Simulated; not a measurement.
# Pd4Be4, PBE with spin-orbit coupling: a self-consistent calculation at fixed positions

Program: an electronic-structure code (development build), plane waves with its own PAW datasets. The cell is a known structure type with other elements put in, at an estimated volume. It was generated, and needn't be a real material.

## Input

Lengths are in Å, energies in eV and positions fractional. Keys for the starting density, mixing and convergence are left out.

```yaml
crystal:
  lattice:
    - [4.44253621, 0.0, 0.0]
    - [0.0, 4.44253621, 0.0]
    - [0.0, 0.0, 4.44253621]
  atoms:
    - { symbol: Pd, position: [0.15, 0.15, 0.15], spin: 1, spin_axis: [0.0, 0.0, 1.0] }
    - { symbol: Pd, position: [0.35, 0.85, 0.65], spin: 1, spin_axis: [0.0, 0.0, 1.0] }
    - { symbol: Pd, position: [0.65, 0.35, 0.85], spin: 1, spin_axis: [0.0, 0.0, 1.0] }
    - { symbol: Pd, position: [0.85, 0.65, 0.35], spin: 1, spin_axis: [0.0, 0.0, 1.0] }
    - { symbol: Be, position: [0.844, 0.844, 0.844] }
    - { symbol: Be, position: [0.656, 0.156, 0.344] }
    - { symbol: Be, position: [0.344, 0.656, 0.156] }
    - { symbol: Be, position: [0.156, 0.344, 0.656] }
kpoints:
  mp_grid: { grid: [4, 4, 4], shift: [0.5, 0.5, 0.5] }
magnetization:
  noncollinear: true
  spin_orbit: true
scf:
  occupations: { method: fermi_dirac, width: 0.0637 }
hamiltonian:
  pseudopotentials: { kind: paw_fr }
  xc: pbe
basis:
  ecutwfc: 420
```

## Result

- Free energy: -28274.2204 eV per cell, -3534.2776 eV per atom (its zero depends on the PAW datasets)
- Energy extrapolated to zero smearing: -28274.2031 eV per cell
- Valence electrons: 80
- k-points at the start of the run: 16
- Spin: spinor wavefunctions, with every site's spin moment under 0.01 μB

Electrons near each atom are the smooth valence density's integral over a sphere (radii in Å: Pd 1.40, Be 1.31). The spheres may overlap, only waves up to 11 Å⁻¹ are summed, and the values aren't ionic charges.

| Atom | Electrons |
|---|---|
| Pd 1 | 17.70 |
| Pd 2 | 17.70 |
| Pd 3 | 17.70 |
| Pd 4 | 17.70 |
| Be 5 | 2.31 |
| Be 6 | 2.31 |
| Be 7 | 2.31 |
| Be 8 | 2.31 |

Long-wave Fourier components of the smooth valence density, as the integral over the cell of the density times exp(-iG·r), in electrons:

| h k l | d, Å | Re | Im |
|---|---|---|---|
| 0 1 1 | 3.141 | 0.00 | -21.7 |
| 0 1 -1 | 3.141 | 0.00 | -21.7 |
| 1 0 1 | 3.141 | 0.00 | -21.7 |
| 1 0 -1 | 3.141 | 0.00 | 21.7 |
| 1 1 0 | 3.141 | 0.00 | -21.7 |
| 1 -1 0 | 3.141 | 0.00 | -21.7 |
| 1 1 1 | 2.565 | 8.43 | 20.5 |
| 1 1 -1 | 2.565 | 8.43 | -20.5 |
| 1 -1 1 | 2.565 | 8.43 | -20.5 |
| 1 -1 -1 | 2.565 | 8.43 | 20.5 |
| 0 0 2 | 2.221 | -10.7 | 0.00 |
| 0 2 0 | 2.221 | -10.7 | 0.00 |
| 2 0 0 | 2.221 | -10.7 | 0.00 |
| 0 1 2 | 1.987 | 0.00 | -16.3 |

This state isn't known to be the ground state.
